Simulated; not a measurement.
# RbZn4As3, LDA: a self-consistent calculation at fixed positions

Program: an electronic-structure code (development build), plane waves with its own PAW datasets. The cell is strained, with displaced atoms. It was generated, and needn't be a real material.

## Input

Lengths are in Å, energies in eV and positions fractional. Keys for the starting density, mixing and convergence are left out.

```yaml
crystal:
  lattice:
    - [4.287305, 0.011464, -0.0027]
    - [0.011464, 4.297923, -0.003639]
    - [-0.006702, -0.009033, 10.647029]
  atoms:
    - { symbol: Rb, position: [0.955039, 0.005174, 0.502574] }
    - { symbol: Zn, position: [0.000581, 0.503359, 0.155022] }
    - { symbol: Zn, position: [0.519966, 0.98867, 0.166099] }
    - { symbol: Zn, position: [0.018308, 0.525589, 0.834079] }
    - { symbol: Zn, position: [0.506673, 0.004503, 0.838081] }
    - { symbol: As, position: [0.483491, 0.509636, 0.286918] }
    - { symbol: As, position: [0.485066, 0.478613, 0.707646] }
    - { symbol: As, position: [0.991459, 0.999681, 0.003035] }
kpoints:
  mp_grid: { grid: [4, 4, 2], shift: [0.5, 0.5, 0.0] }
magnetization:
  spin_polarized: false
scf:
  occupations: { method: fermi_dirac, width: 0.0347 }
  lower_state_search: "off"
hamiltonian:
  pseudopotentials: { kind: paw }
  xc: lda
basis:
  ecutwfc: 420
```

## Result

- Free energy: -30478.3630 eV per cell, -3809.7954 eV per atom (its zero depends on the PAW datasets)
- Energy extrapolated to zero smearing: -30478.3630 eV per cell
- Valence electrons: 102
- k-points at the start of the run: 16
- Spin: not polarised

Electrons near each atom are the smooth valence density's integral over a sphere (radii in Å: Rb 1.40, Zn 1.40, As 1.40). The spheres may overlap, only waves up to 11 Å⁻¹ are summed, and the values aren't ionic charges.

| Atom | Electrons |
|---|---|
| Rb 1 | 7.44 |
| Zn 2 | 11.18 |
| Zn 3 | 11.20 |
| Zn 4 | 11.17 |
| Zn 5 | 11.15 |
| As 6 | 14.08 |
| As 7 | 14.07 |
| As 8 | 14.02 |

Long-wave Fourier components of the smooth valence density, as its integral over the cell times exp(-iG·r), in electrons:

| h k l | d, Å | Re | Im |
|---|---|---|---|
| 0 0 1 | 10.647 | 23.3 | 0.00 |
| 0 0 2 | 5.324 | -22.1 | -1.85 |
| 0 1 0 | 4.298 | -6.21 | 1.15 |
| 1 0 0 | 4.287 | -6.55 | 0.36 |
| 0 1 -1 | 3.988 | 9.83 | 1.84 |
| 0 1 1 | 3.983 | 13.6 | 1.25 |
| 1 0 -1 | 3.979 | 11.1 | -0.40 |
| 1 0 1 | 3.975 | 14.1 | 0.22 |
| 0 0 3 | 3.549 | -15.0 | -0.77 |
| 0 1 -2 | 3.347 | 34.9 | -1.35 |
| 0 1 2 | 3.341 | 32.2 | 0.47 |
| 1 0 -2 | 3.341 | 33.3 | 4.33 |
| 1 0 2 | 3.337 | 36.3 | 2.79 |
| 1 1 0 | 3.043 | 0.83 | 7.96 |

This state isn't known to be the ground state.
